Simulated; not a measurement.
# Cr2O2S4Nd2, r2SCAN +U: a self-consistent calculation at fixed positions

Program: an electronic-structure code (development build), plane waves with its own PAW datasets. The cell matches entry 1530999 of the Crystallography Open Database, at 1.025 times its volume per atom.

## Input

Lengths are in Å, energies in eV and positions fractional. Keys for the starting density, mixing and convergence are left out.

```yaml
crystal:
  lattice:
    - [-5.76152427, 0.0, 1.84993824]
    - [0.0277642, -7.95417996, 0.0]
    - [5.76152427, 0.0, 1.84993824]
  atoms:
    - { symbol: Cr, position: [0.5, 0.5, 0.5] }
    - { symbol: Cr, position: [0.0, 0.0, 0.0] }
    - { symbol: O, position: [0.834, 0.939, 0.166] }
    - { symbol: O, position: [0.166, 0.061, 0.834] }
    - { symbol: S, position: [0.5444, 0.8014, 0.4556] }
    - { symbol: S, position: [0.4556, 0.1986, 0.5444] }
    - { symbol: Nd, position: [0.26579, 0.79306, 0.73421] }
    - { symbol: Nd, position: [0.73421, 0.20694, 0.26579] }
    - { symbol: S, position: [0.8634, 0.5303, 0.1366] }
    - { symbol: S, position: [0.1366, 0.4697, 0.8634] }
kpoints:
  mp_grid: { grid: [5, 3, 5], shift: [0.5, 0.5, 0.5] }
magnetization:
  spin_polarized: true
scf:
  occupations: { method: fermi_dirac, width: 0.1102 }
hamiltonian:
  pseudopotentials: { kind: paw }
  xc: r2scan
  hubbard:
    projectors: all-electron-ortho-atomic
    sites:
      - { species: Cr, l: d, u_eff: 4.03 }
      - { species: Nd, l: f, u_eff: 2.0 }
basis:
  ecutwfc: 500
```

## Result

- Free energy: -26228.8350 eV per cell, -2622.8835 eV per atom (its zero depends on the PAW datasets)
- Energy extrapolated to zero smearing: -26228.8283 eV per cell
- Valence electrons: 92
- k-points at the start of the run: 38 (the crystal's symmetry wasn't imposed)
- Spin: collinear
- Total spin moment of the cell: about 12.0 μB

Electrons near each atom are the smooth valence density's integral over a sphere (radii in Å: Cr 1.40, O 0.95, S 1.32, Nd 1.40). The spheres may overlap, only waves up to 11 Å⁻¹ are summed, and the values aren't ionic charges. The spin moments are the program's own, from other spheres that don't overlap.

| Atom | Electrons | Spin moment, μB |
|---|---|---|
| Cr 1 | 13.25 | 3.09 |
| Cr 2 | 13.44 | 2.62 |
| O 3 | 5.78 | -0.03 |
| O 4 | 5.78 | -0.03 |
| S 5 | 5.45 | -0.16 |
| S 6 | 5.45 | -0.16 |
| Nd 7 | 11.46 | 2.91 |
| Nd 8 | 11.46 | 2.91 |
| S 9 | 5.45 | -0.17 |
| S 10 | 5.45 | -0.17 |

Long-wave Fourier components of the smooth valence density, as its integral over the cell times exp(-iG·r), in electrons:

| h k l | d, Å | Re | Im |
|---|---|---|---|
| 0 1 0 | 7.954 | 10.1 | 0.00 |
| 1 0 -1 | 5.761 | 4.30 | 0.00 |
| 1 -1 -1 | 4.674 | -1.99 | 0.00 |
| 1 1 -1 | 4.658 | -11.1 | 0.00 |
| 0 2 0 | 3.977 | 15.3 | 0.00 |
| 0 0 1 | 3.523 | 1.44 | 0.00 |
| 1 0 0 | 3.523 | 1.44 | 0.00 |
| 1 -2 -1 | 3.278 | 26.3 | 0.00 |
| 1 2 -1 | 3.268 | 20.2 | 0.00 |
| 0 1 1 | 3.222 | 9.69 | 0.01 |
| 1 -1 0 | 3.222 | 9.69 | 0.01 |
| 0 1 -1 | 3.220 | 25.8 | 0.00 |
| 1 1 0 | 3.220 | 25.8 | 0.00 |
| 2 0 -2 | 2.881 | 22.4 | 0.00 |

This state isn't known to be the ground state. An open f shell has many self-consistent states, and a run often ends in a higher one.
